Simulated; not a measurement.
# Sc2Si2O7, PBE: a self-consistent calculation at fixed positions

Program: an electronic-structure code (development build), plane waves with its own PAW datasets. The cell is disordered. It was generated, and needn't be a real material.

## Input

Lengths are in Å, energies in eV and positions fractional. Keys for the starting density, mixing and convergence are left out.

```yaml
crystal:
  lattice:
    - [5.415667, 0.59888, -0.089686]
    - [0.484306, 5.147679, 1.038491]
    - [0.19496, 1.019388, 5.536683]
  atoms:
    - { symbol: Sc, position: [0.046442, 0.647537, 0.480635] }
    - { symbol: Sc, position: [0.73622, 0.581021, 0.014299] }
    - { symbol: Si, position: [0.192753, 0.811159, 0.889016] }
    - { symbol: Si, position: [0.30924, 0.317433, 0.202255] }
    - { symbol: O, position: [0.981471, 0.175401, 0.40686] }
    - { symbol: O, position: [0.71787, 0.02159, 0.594198] }
    - { symbol: O, position: [0.386886, 0.915478, 0.52588] }
    - { symbol: O, position: [0.124478, 0.222731, 0.91583] }
    - { symbol: O, position: [0.399375, 0.916174, 0.155924] }
    - { symbol: O, position: [0.800083, 0.24508, 0.762967] }
    - { symbol: O, position: [0.684164, 0.05881, 0.234674] }
kpoints:
  mp_grid: { grid: [4, 4, 4], shift: [0.0, 0.0, 0.0] }
magnetization:
  spin_polarized: false
scf:
  occupations: { method: fermi_dirac }
  lower_state_search: "off"
hamiltonian:
  pseudopotentials: { kind: paw }
  xc: pbe
basis:
  ecutwfc: 420
```

## Result

- Free energy: -9499.3767 eV per cell, -863.5797 eV per atom (its zero depends on the PAW datasets)
- Energy extrapolated to zero smearing: -9499.2615 eV per cell
- Valence electrons: 72
- k-points at the start of the run: 36
- Spin: not polarised

Electrons near each atom are the smooth valence density's integral over a sphere (radii in Å: Sc 1.40, Si 1.40, O 0.95). The spheres may overlap, only waves up to 11 Å⁻¹ are summed, and the values aren't ionic charges.

| Atom | Electrons |
|---|---|
| Sc 1 | 9.19 |
| Sc 2 | 9.22 |
| Si 3 | 3.10 |
| Si 4 | 3.20 |
| O 5 | 5.42 |
| O 6 | 5.29 |
| O 7 | 5.42 |
| O 8 | 5.44 |
| O 9 | 5.44 |
| O 10 | 5.32 |
| O 11 | 5.36 |

Long-wave Fourier components of the smooth valence density, as its integral over the cell times exp(-iG·r), in electrons:

| h k l | d, Å | Re | Im |
|---|---|---|---|
| 1 0 0 | 5.341 | 6.76 | 6.87 |
| 0 0 1 | 5.222 | -2.91 | -3.43 |
| 0 1 0 | 4.798 | 10.4 | -1.81 |
| 0 1 1 | 4.458 | -5.27 | -6.39 |
| 1 1 0 | 3.976 | -4.50 | -7.62 |
| 1 0 -1 | 3.807 | -3.37 | -2.04 |
| 1 1 1 | 3.705 | -1.47 | -8.73 |
| 1 0 1 | 3.664 | -8.76 | 7.31 |
| 1 -1 0 | 3.266 | -14.3 | 4.73 |
| 1 -1 -1 | 3.196 | 13.0 | -6.70 |
| 0 1 -1 | 3.016 | -11.5 | 0.32 |
| 1 1 -1 | 2.806 | -3.82 | -15.7 |
| 0 1 2 | 2.768 | 0.49 | 5.03 |
| 2 0 0 | 2.670 | -5.33 | -1.55 |

This state isn't known to be the ground state.
